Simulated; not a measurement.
# Tb4Sn2Se10, a composed functional: a self-consistent calculation at fixed positions

Program: an electronic-structure code (development build), plane waves with its own PAW datasets. The cell is a known structure type with other elements put in, at an estimated volume. It was generated, and needn't be a real material.

## Input

Lengths are in Å, energies in eV and positions fractional. Keys for the starting density, mixing and convergence are left out.

```yaml
crystal:
  lattice:
    - [8.012765, 0.0, 0.0]
    - [0.0, 11.698451, 0.0]
    - [0.0, 0.0, 3.959962]
  atoms:
    - { symbol: Tb, position: [0.46231, 0.17255, 0.5] }
    - { symbol: Tb, position: [0.53769, 0.82745, 0.5] }
    - { symbol: Tb, position: [0.96231, 0.32745, 0.5] }
    - { symbol: Tb, position: [0.03769, 0.67255, 0.5] }
    - { symbol: Sn, position: [0.0, 0.0, 0.0] }
    - { symbol: Sn, position: [0.5, 0.5, 0.0] }
    - { symbol: Se, position: [0.827, 0.09066, 0.5] }
    - { symbol: Se, position: [0.173, 0.90934, 0.5] }
    - { symbol: Se, position: [0.327, 0.40934, 0.5] }
    - { symbol: Se, position: [0.673, 0.59066, 0.5] }
    - { symbol: Se, position: [0.1701, 0.19536, 0.0] }
    - { symbol: Se, position: [0.8299, 0.80464, 0.0] }
    - { symbol: Se, position: [0.6701, 0.30464, 0.0] }
    - { symbol: Se, position: [0.3299, 0.69536, 0.0] }
    - { symbol: Se, position: [0.5, 0.0, 0.0] }
    - { symbol: Se, position: [0.0, 0.5, 0.0] }
kpoints:
  mp_grid: { grid: [3, 2, 5], shift: [0.5, 0.0, 0.0] }
magnetization:
  spin_polarized: false
scf:
  occupations: { method: fermi_dirac }
  lower_state_search: "off"
hamiltonian:
  pseudopotentials: { kind: paw }
  xc: { exchange: rpbe, correlation: none }
basis:
  ecutwfc: 420
```

## Result

- Free energy: -105621.0429 eV per cell, -6601.3152 eV per atom (its zero depends on the PAW datasets)
- Energy extrapolated to zero smearing: -105619.9994 eV per cell
- Valence electrons: 264
- k-points at the start of the run: 12
- Spin: not polarised

Electrons near each atom are the smooth valence density's integral over a sphere (radii in Å: Tb 1.40, Sn 1.40, Se 1.40). The spheres may overlap, only waves up to 11 Å⁻¹ are summed, and the values aren't ionic charges.

| Atom | Electrons |
|---|---|
| Tb 1 | 16.81 |
| Tb 2 | 16.81 |
| Tb 3 | 16.81 |
| Tb 4 | 16.81 |
| Sn 5 | 12.32 |
| Sn 6 | 12.32 |
| Se 7 | 15.14 |
| Se 8 | 15.14 |
| Se 9 | 15.14 |
| Se 10 | 15.14 |
| Se 11 | 15.14 |
| Se 12 | 15.14 |
| Se 13 | 15.14 |
| Se 14 | 15.14 |
| Se 15 | 15.16 |
| Se 16 | 15.16 |

Long-wave Fourier components of the smooth valence density, as its integral over the cell times exp(-iG·r), in electrons:

| h k l | d, Å | Re | Im |
|---|---|---|---|
| 1 1 0 | 6.611 | -2.96 | 0.00 |
| 1 -1 0 | 6.611 | -2.96 | 0.00 |
| 0 2 0 | 5.849 | -4.67 | 0.00 |
| 1 2 0 | 4.724 | 1.75 | 0.00 |
| 1 -2 0 | 4.724 | -1.75 | 0.00 |
| 2 0 0 | 4.006 | 38.7 | 0.00 |
| 0 0 1 | 3.960 | -10.2 | 0.00 |
| 2 1 0 | 3.790 | 4.24 | 0.00 |
| 2 -1 0 | 3.790 | -4.24 | 0.00 |
| 1 3 0 | 3.506 | 21.2 | 0.00 |
| 1 -3 0 | 3.506 | 21.2 | 0.00 |
| 1 1 1 | 3.397 | 6.38 | 0.00 |
| 1 1 -1 | 3.397 | 6.38 | 0.00 |
| 1 -1 1 | 3.397 | 6.38 | 0.00 |

A later search on this cell and these settings reached a lower state, so the state above isn't the ground state.
